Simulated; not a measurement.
# As2Li2In2, PBE: a self-consistent calculation at fixed positions

Program: an electronic-structure code (development build), plane waves with its own PAW datasets. The cell is a known structure type with other elements put in, then strained and with its atoms displaced. It was generated, and needn't be a real material.

## Input

Lengths are in Å, energies in eV and positions fractional. Keys for the starting density, mixing and convergence are left out.

```yaml
crystal:
  lattice:
    - [4.208442, 0.002713, -0.010551]
    - [0.002713, 4.113729, -0.020126]
    - [-0.017503, -0.033386, 6.959123]
  atoms:
    - { symbol: As, position: [0.981723, 0.516066, 0.773538] }
    - { symbol: As, position: [0.468553, 0.919335, 0.202989] }
    - { symbol: Li, position: [0.959424, 0.605922, 0.354357] }
    - { symbol: Li, position: [0.529957, 0.074703, 0.669452] }
    - { symbol: In, position: [0.984925, 0.032427, 0.986117] }
    - { symbol: In, position: [0.561085, 0.544416, 0.002368] }
kpoints:
  mp_grid: { grid: [4, 5, 3], shift: [0.0, 0.0, 0.0] }
magnetization:
  spin_polarized: false
scf:
  occupations: { method: fermi_dirac }
  lower_state_search: "off"
hamiltonian:
  pseudopotentials: { kind: paw }
  xc: pbe
basis:
  ecutwfc: 420
```

## Result

- Free energy: -21313.6995 eV per cell, -3552.2833 eV per atom (its zero depends on the PAW datasets)
- Energy extrapolated to zero smearing: -21313.6574 eV per cell
- Valence electrons: 62
- k-points at the start of the run: 31
- Spin: not polarised

Electrons near each atom are the smooth valence density's integral over a sphere (radii in Å: As 1.40, Li 1.40, In 1.40). The spheres may overlap, only waves up to 11 Å⁻¹ are summed, and the values aren't ionic charges.

| Atom | Electrons |
|---|---|
| As 1 | 14.35 |
| As 2 | 14.58 |
| Li 3 | 2.55 |
| Li 4 | 2.51 |
| In 5 | 11.89 |
| In 6 | 12.18 |

Long-wave Fourier components of the smooth valence density, as its integral over the cell times exp(-iG·r), in electrons:

| h k l | d, Å | Re | Im |
|---|---|---|---|
| 0 0 1 | 6.959 | 26.2 | 1.48 |
| 1 0 0 | 4.208 | 0.77 | 4.46 |
| 0 1 0 | 4.114 | -1.07 | 8.09 |
| 1 0 -1 | 3.609 | 2.13 | -16.1 |
| 1 0 1 | 3.593 | -4.58 | 22.3 |
| 0 1 -1 | 3.556 | -4.62 | 18.7 |
| 0 1 1 | 3.526 | 7.47 | -14.6 |
| 0 0 2 | 3.479 | -4.51 | -1.50 |
| 1 1 0 | 2.944 | -7.31 | -10.1 |
| 1 -1 0 | 2.940 | -7.54 | 0.40 |
| 1 1 -1 | 2.721 | 16.4 | -5.84 |
| 1 -1 1 | 2.711 | 14.7 | 2.24 |
| 1 -1 -1 | 2.705 | 6.94 | 3.54 |
| 1 1 1 | 2.701 | 4.27 | -9.45 |

This state isn't known to be the ground state.
